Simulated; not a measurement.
# Bi4Se3NaS8, r2SCAN: a self-consistent calculation at fixed positions

Program: an electronic-structure code (development build), plane waves with its own PAW datasets. The cell is a crystal's, with a point defect. It was generated, and needn't be a real material.

## Input

Lengths are in Å, energies in eV and positions fractional. Keys for the starting density, mixing and convergence are left out.

```yaml
crystal:
  lattice:
    - [6.500069, 0.006051, -0.024799]
    - [0.003843, 4.043535, -0.014366]
    - [-0.058757, -0.053593, 15.341571]
  atoms:
    - { symbol: Bi, position: [0.254227, 0.254154, 0.056873] }
    - { symbol: Bi, position: [0.261008, 0.7709, 0.565341] }
    - { symbol: Bi, position: [0.751565, 0.221816, 0.438207] }
    - { symbol: Bi, position: [0.779526, 0.763923, 0.935296] }
    - { symbol: Se, position: [0.256084, 0.242889, 0.832158] }
    - { symbol: Na, position: [0.25283, 0.756465, 0.325122] }
    - { symbol: Se, position: [0.755566, 0.233676, 0.669216] }
    - { symbol: Se, position: [0.75636, 0.761418, 0.183633] }
    - { symbol: S, position: [0.879046, 0.250613, 0.818568] }
    - { symbol: S, position: [0.617792, 0.724744, 0.322355] }
    - { symbol: S, position: [0.374603, 0.271432, 0.682608] }
    - { symbol: S, position: [0.116707, 0.759572, 0.175344] }
    - { symbol: S, position: [0.627747, 0.24325, 0.093045] }
    - { symbol: S, position: [0.87992, 0.741743, 0.593192] }
    - { symbol: S, position: [0.127601, 0.232897, 0.404734] }
    - { symbol: S, position: [0.368946, 0.756959, 0.900546] }
kpoints:
  mp_grid: { grid: [3, 5, 2], shift: [0.5, 0.5, 0.5] }
magnetization:
  spin_polarized: false
scf:
  occupations: { method: gaussian, width: 0.0173 }
  lower_state_search: "off"
hamiltonian:
  pseudopotentials: { kind: paw }
  xc: r2scan
total_charge: 1
basis:
  ecutwfc: 500
```

## Result

- Free energy: -74817.3520 eV per cell, -4676.0845 eV per atom (its zero depends on the PAW datasets)
- Energy extrapolated to zero smearing: -74817.3514 eV per cell
- Valence electrons: 164
- k-points at the start of the run: 15
- Spin: not polarised

Electrons near each atom are the smooth valence density's integral over a sphere (radii in Å: Bi 1.40, Se 1.40, Na 1.40, S 1.32). The spheres may overlap, only waves up to 11 Å⁻¹ are summed, and the values aren't ionic charges.

| Atom | Electrons |
|---|---|
| Bi 1 | 12.67 |
| Bi 2 | 12.63 |
| Bi 3 | 12.64 |
| Bi 4 | 12.61 |
| Se 5 | 14.99 |
| Na 6 | 8.66 |
| Se 7 | 14.93 |
| Se 8 | 14.92 |
| S 9 | 5.24 |
| S 10 | 5.29 |
| S 11 | 5.22 |
| S 12 | 5.23 |
| S 13 | 5.25 |
| S 14 | 5.29 |
| S 15 | 5.30 |
| S 16 | 5.26 |

Long-wave Fourier components of the smooth valence density, as its integral over the cell times exp(-iG·r), in electrons:

| h k l | d, Å | Re | Im |
|---|---|---|---|
| 0 0 1 | 15.341 | 2.66 | 6.38 |
| 0 0 2 | 7.670 | 1.61 | -3.32 |
| 1 0 0 | 6.500 | 2.10 | 5.68 |
| 1 0 -1 | 6.001 | -9.43 | -5.13 |
| 1 0 1 | 5.968 | 3.39 | -4.74 |
| 0 0 3 | 5.114 | -4.37 | 4.44 |
| 1 0 -2 | 4.978 | -9.28 | -5.53 |
| 1 0 2 | 4.940 | 10.9 | -4.54 |
| 0 1 0 | 4.043 | 6.45 | -5.30 |
| 1 0 -3 | 4.034 | -5.25 | 2.43 |
| 1 0 3 | 4.004 | -9.28 | 5.51 |
| 0 1 -1 | 3.917 | -31.1 | 0.94 |
| 0 1 1 | 3.903 | 27.6 | 1.65 |
| 0 0 4 | 3.835 | -27.9 | 5.02 |

This state isn't known to be the ground state.
